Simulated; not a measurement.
# NiNLiHf2Si2Te2, a composed functional: a self-consistent calculation at fixed positions

Program: an electronic-structure code (development build), plane waves with its own PAW datasets. The cell is a stack of two films. It was generated, and needn't be a real material.

## Input

Lengths are in Å, energies in eV and positions fractional. Keys for the starting density, mixing and convergence are left out.

```yaml
crystal:
  lattice:
    - [3.660745, 0.01283, -0.025715]
    - [-0.013218, -3.71972, -0.038402]
    - [-0.095079, 0.13782, 13.20488]
  atoms:
    - { symbol: Ni, position: [0.113079, 0.752035, 0.079623] }
    - { symbol: "N", position: [0.575468, 0.746844, 0.086283] }
    - { symbol: Li, position: [0.611707, 0.251418, 0.160428] }
    - { symbol: Hf, position: [0.154764, 0.590722, 0.78252] }
    - { symbol: Hf, position: [0.700302, 0.0573, 0.453704] }
    - { symbol: Si, position: [0.675098, 0.561183, 0.617089] }
    - { symbol: Si, position: [0.139378, 0.066327, 0.620355] }
    - { symbol: Te, position: [0.143326, 0.535083, 0.365467] }
    - { symbol: Te, position: [0.669316, 0.09473, 0.884647] }
kpoints:
  mp_grid: { grid: [5, 5, 2], shift: [0.5, 0.0, 0.5] }
magnetization:
  spin_polarized: false
scf:
  occupations: { method: gaussian, width: 0.0493 }
  lower_state_search: "off"
hamiltonian:
  pseudopotentials: { kind: paw }
  xc: { exchange: r2scan, correlation: pbe }
basis:
  ecutwfc: 500
```

## Result

- Free energy: -53166.7959 eV per cell, -5907.4218 eV per atom (its zero depends on the PAW datasets)
- Energy extrapolated to zero smearing: -53166.7942 eV per cell
- Valence electrons: 118
- k-points at the start of the run: 25
- Spin: not polarised

Electrons near each atom are the smooth valence density's integral over a sphere (radii in Å: Ni 1.38, N 1.02, Li 1.40, Hf 1.40, Si 1.40, Te 1.40). The spheres may overlap, only waves up to 11 Å⁻¹ are summed, and the values aren't ionic charges.

| Atom | Electrons |
|---|---|
| Ni 1 | 18.07 |
| N 2 | 4.84 |
| Li 3 | 2.76 |
| Hf 4 | 23.88 |
| Hf 5 | 24.01 |
| Si 6 | 3.47 |
| Si 7 | 3.48 |
| Te 8 | 14.38 |
| Te 9 | 14.25 |

Long-wave Fourier components of the smooth valence density, as its integral over the cell times exp(-iG·r), in electrons:

| h k l | d, Å | Re | Im |
|---|---|---|---|
| 0 0 1 | 13.202 | -2.03 | 7.88 |
| 0 0 2 | 6.601 | 8.80 | 23.3 |
| 0 0 3 | 4.401 | -21.2 | -46.9 |
| 0 1 0 | 3.719 | 0.24 | 16.5 |
| 1 0 0 | 3.660 | 13.0 | -2.87 |
| 0 1 -1 | 3.599 | -7.77 | 24.6 |
| 0 1 1 | 3.560 | -5.58 | 10.4 |
| 1 0 -1 | 3.540 | -0.28 | -16.1 |
| 1 0 1 | 3.514 | 10.5 | -12.6 |
| 0 0 4 | 3.300 | -11.6 | -11.3 |
| 0 1 -2 | 3.269 | 14.3 | -7.13 |
| 1 0 -2 | 3.221 | -1.15 | 28.3 |
| 0 1 2 | 3.212 | 46.6 | -3.61 |
| 1 0 2 | 3.182 | -19.9 | 22.7 |

This state isn't known to be the ground state.
